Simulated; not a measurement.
# O8Hg2Cd2, PBE: a self-consistent calculation at fixed positions

Program: an electronic-structure code (development build), plane waves with its own PAW datasets. The cell is a known structure type with other elements put in, at an estimated volume. It was generated, and needn't be a real material.

## Input

Lengths are in Å, energies in eV and positions fractional. Keys for the starting density, mixing and convergence are left out.

```yaml
crystal:
  lattice:
    - [4.842993, 0.0, 0.0]
    - [0.0, 4.864537, 0.0]
    - [0.0, 0.0, 6.759903]
  atoms:
    - { symbol: O, position: [0.36, 0.6703, 0.0] }
    - { symbol: O, position: [0.64, 0.1703, 0.5] }
    - { symbol: Hg, position: [0.6657, 0.7306, 0.0] }
    - { symbol: Hg, position: [0.3343, 0.2306, 0.5] }
    - { symbol: O, position: [0.7009, 0.0421, 0.0] }
    - { symbol: O, position: [0.2991, 0.5421, 0.5] }
    - { symbol: Cd, position: [0.14161, 0.25, 0.0] }
    - { symbol: Cd, position: [0.85839, 0.75, 0.5] }
    - { symbol: O, position: [0.8052, 0.6013, 0.1798] }
    - { symbol: O, position: [0.8052, 0.6013, 0.8202] }
    - { symbol: O, position: [0.1948, 0.1013, 0.6798] }
    - { symbol: O, position: [0.1948, 0.1013, 0.3202] }
kpoints:
  mp_grid: { grid: [4, 4, 3], shift: [0.0, 0.0, 0.5] }
magnetization:
  spin_polarized: false
scf:
  occupations: { method: fermi_dirac }
  lower_state_search: "off"
hamiltonian:
  pseudopotentials: { kind: paw }
  xc: pbe
basis:
  ecutwfc: 420
```

## Result

- Free energy: -48608.9011 eV per cell, -4050.7418 eV per atom (its zero depends on the PAW datasets)
- Energy extrapolated to zero smearing: -48608.8028 eV per cell
- Valence electrons: 128
- k-points at the start of the run: 18
- Spin: not polarised

Electrons near each atom are the smooth valence density's integral over a sphere (radii in Å: O 0.95, Hg 1.40, Cd 1.40). The spheres may overlap, only waves up to 11 Å⁻¹ are summed, and the values aren't ionic charges.

| Atom | Electrons |
|---|---|
| O 1 | 6.31 |
| O 2 | 6.31 |
| Hg 3 | 24.34 |
| Hg 4 | 24.34 |
| O 5 | 6.26 |
| O 6 | 6.26 |
| Cd 7 | 18.64 |
| Cd 8 | 18.64 |
| O 9 | 6.26 |
| O 10 | 6.26 |
| O 11 | 6.26 |
| O 12 | 6.26 |

Long-wave Fourier components of the smooth valence density, as its integral over the cell times exp(-iG·r), in electrons:

| h k l | d, Å | Re | Im |
|---|---|---|---|
| 1 0 0 | 4.843 | 2.28 | 0.00 |
| 0 1 1 | 3.949 | -5.56 | 9.05 |
| 0 1 -1 | 3.949 | -5.56 | 9.05 |
| 1 0 1 | 3.937 | 0.00 | 10.8 |
| 1 0 -1 | 3.937 | 0.00 | 10.8 |
| 1 1 0 | 3.432 | -47.2 | -4.93 |
| 1 -1 0 | 3.432 | 47.2 | -4.93 |
| 0 0 2 | 3.380 | 62.1 | 0.00 |
| 1 1 1 | 3.060 | -0.54 | -32.2 |
| 1 1 -1 | 3.060 | -0.54 | -32.2 |
| 1 -1 1 | 3.060 | -0.54 | 32.2 |
| 1 -1 -1 | 3.060 | -0.54 | 32.2 |
| 1 0 2 | 2.772 | -7.14 | 0.00 |
| 1 0 -2 | 2.772 | -7.14 | 0.00 |

This state isn't known to be the ground state.
